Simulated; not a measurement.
# Se4Cd6K2, a composed functional: a self-consistent calculation at fixed positions

Program: an electronic-structure code (development build), plane waves with its own PAW datasets. The cell is a known structure type with other elements put in, at an estimated volume. It was generated, and needn't be a real material.

## Input

Lengths are in Å, energies in eV and positions fractional. Keys for the starting density, mixing and convergence are left out.

```yaml
crystal:
  lattice:
    - [0.0, 4.550763, 0.0]
    - [8.71841, -2.275381, 0.0]
    - [3.417672, 0.0, -8.518892]
  atoms:
    - { symbol: Se, position: [0.5213, 0.0426, 0.7577] }
    - { symbol: Se, position: [0.4787, 0.9574, 0.2423] }
    - { symbol: Cd, position: [0.5843, 0.1686, 0.3976] }
    - { symbol: Cd, position: [0.4157, 0.8314, 0.6024] }
    - { symbol: Se, position: [0.7983, 0.5966, 0.6939] }
    - { symbol: Se, position: [0.2017, 0.4034, 0.3061] }
    - { symbol: K, position: [0.1336, 0.2672, 0.9554] }
    - { symbol: K, position: [0.8664, 0.7328, 0.0446] }
    - { symbol: Cd, position: [0.9304, 0.8608, 0.4136] }
    - { symbol: Cd, position: [0.0696, 0.1392, 0.5864] }
    - { symbol: Cd, position: [0.6959, 0.3918, 0.5289] }
    - { symbol: Cd, position: [0.3041, 0.6082, 0.4711] }
kpoints:
  mp_grid: { grid: [4, 3, 2], shift: [0.0, 0.5, 0.5] }
magnetization:
  spin_polarized: false
scf:
  occupations: { method: fermi_dirac }
  lower_state_search: "off"
hamiltonian:
  pseudopotentials: { kind: paw }
  xc: { exchange: r2scan, correlation: pbe }
basis:
  ecutwfc: 500
```

## Result

- Free energy: -74605.2331 eV per cell, -6217.1028 eV per atom (its zero depends on the PAW datasets)
- Energy extrapolated to zero smearing: -74605.1375 eV per cell
- Valence electrons: 202
- k-points at the start of the run: 12
- Spin: not polarised

Electrons near each atom are the smooth valence density's integral over a sphere (radii in Å: Se 1.40, Cd 1.40, K 1.40). The spheres may overlap, only waves up to 11 Å⁻¹ are summed, and the values aren't ionic charges.

| Atom | Electrons |
|---|---|
| Se 1 | 15.06 |
| Se 2 | 15.06 |
| Cd 3 | 18.79 |
| Cd 4 | 18.79 |
| Se 5 | 15.02 |
| Se 6 | 15.02 |
| K 7 | 7.80 |
| K 8 | 7.80 |
| Cd 9 | 18.77 |
| Cd 10 | 18.77 |
| Cd 11 | 18.80 |
| Cd 12 | 18.80 |

Long-wave Fourier components of the smooth valence density, as its integral over the cell times exp(-iG·r), in electrons:

| h k l | d, Å | Re | Im |
|---|---|---|---|
| 0 0 1 | 8.519 | -93.0 | 0.00 |
| 0 1 0 | 8.091 | 15.8 | 0.00 |
| 0 1 1 | 7.402 | -2.56 | 0.00 |
| 0 1 -1 | 5.009 | 5.88 | 0.00 |
| 0 1 2 | 4.527 | -4.09 | 0.00 |
| 1 0 0 | 4.381 | -19.1 | 0.00 |
| 1 -1 0 | 4.381 | -19.1 | 0.00 |
| 0 2 1 | 4.333 | 27.5 | 0.00 |
| 0 0 2 | 4.259 | 19.1 | 0.00 |
| 1 0 1 | 4.066 | -1.06 | 0.00 |
| 1 -1 -1 | 4.066 | -1.06 | 0.00 |
| 0 2 0 | 4.046 | 3.65 | 0.00 |
| 1 0 -1 | 3.745 | 23.5 | 0.00 |
| 1 -1 1 | 3.745 | 23.5 | 0.00 |

This state isn't known to be the ground state.
